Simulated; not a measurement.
# Cd6Zr2, r2SCAN: a self-consistent calculation at fixed positions

Program: an electronic-structure code (development build), plane waves with its own PAW datasets. The cell is strained, with displaced atoms. It was generated, and needn't be a real material.

## Input

Lengths are in Å, energies in eV and positions fractional. Keys for the starting density, mixing and convergence are left out.

```yaml
crystal:
  lattice:
    - [4.484466, 0.04034, -0.100068]
    - [0.04034, 4.230894, -0.092824]
    - [-0.195236, -0.181102, 8.362493]
  atoms:
    - { symbol: Cd, position: [0.980031, 0.459813, 0.267557] }
    - { symbol: Cd, position: [0.04773, 0.484936, 0.79053] }
    - { symbol: Cd, position: [0.492498, 0.034763, 0.272214] }
    - { symbol: Cd, position: [0.475342, 0.981194, 0.746569] }
    - { symbol: Cd, position: [0.47975, 0.4681, 0.004195] }
    - { symbol: Cd, position: [0.482461, 0.48271, 0.488694] }
    - { symbol: Zr, position: [0.955076, 0.029129, 0.97566] }
    - { symbol: Zr, position: [0.008032, 0.971724, 0.485096] }
kpoints:
  mp_grid: { grid: [4, 4, 2], shift: [0.5, 0.5, 0.0] }
magnetization:
  spin_polarized: false
scf:
  occupations: { method: fermi_dirac }
  lower_state_search: "off"
hamiltonian:
  pseudopotentials: { kind: paw }
  xc: r2scan
basis:
  ecutwfc: 500
```

## Result

- Free energy: -57997.9107 eV per cell, -7249.7388 eV per atom (its zero depends on the PAW datasets)
- Energy extrapolated to zero smearing: -57997.8384 eV per cell
- Valence electrons: 144
- k-points at the start of the run: 16
- Spin: not polarised

Electrons near each atom are the smooth valence density's integral over a sphere (radii in Å: Cd 1.40, Zr 1.40). The spheres may overlap, only waves up to 11 Å⁻¹ are summed, and the values aren't ionic charges.

| Atom | Electrons |
|---|---|
| Cd 1 | 19.02 |
| Cd 2 | 19.09 |
| Cd 3 | 19.01 |
| Cd 4 | 18.96 |
| Cd 5 | 18.98 |
| Cd 6 | 18.99 |
| Zr 7 | 10.08 |
| Zr 8 | 10.02 |

Long-wave Fourier components of the smooth valence density, as the integral over the cell of the density times exp(-iG·r), in electrons:

| h k l | d, Å | Re | Im |
|---|---|---|---|
| 0 0 1 | 8.350 | -0.39 | -1.51 |
| 1 0 0 | 4.480 | -16.8 | -8.09 |
| 0 1 0 | 4.227 | -15.7 | -12.2 |
| 0 0 2 | 4.175 | -13.6 | 20.5 |
| 1 0 -1 | 4.024 | -3.37 | 0.08 |
| 1 0 1 | 3.876 | 11.7 | 1.98 |
| 0 1 -1 | 3.839 | 2.90 | -5.95 |
| 0 1 1 | 3.708 | -11.8 | -1.25 |
| 1 0 -2 | 3.126 | -15.1 | -5.28 |
| 1 1 0 | 3.101 | -14.6 | 5.12 |
| 1 -1 0 | 3.049 | -14.6 | 3.24 |
| 0 1 -2 | 3.037 | -19.5 | 6.22 |
| 1 0 2 | 2.988 | -12.3 | 10.2 |
| 1 1 -1 | 2.969 | 1.15 | 3.27 |

This state isn't known to be the ground state.
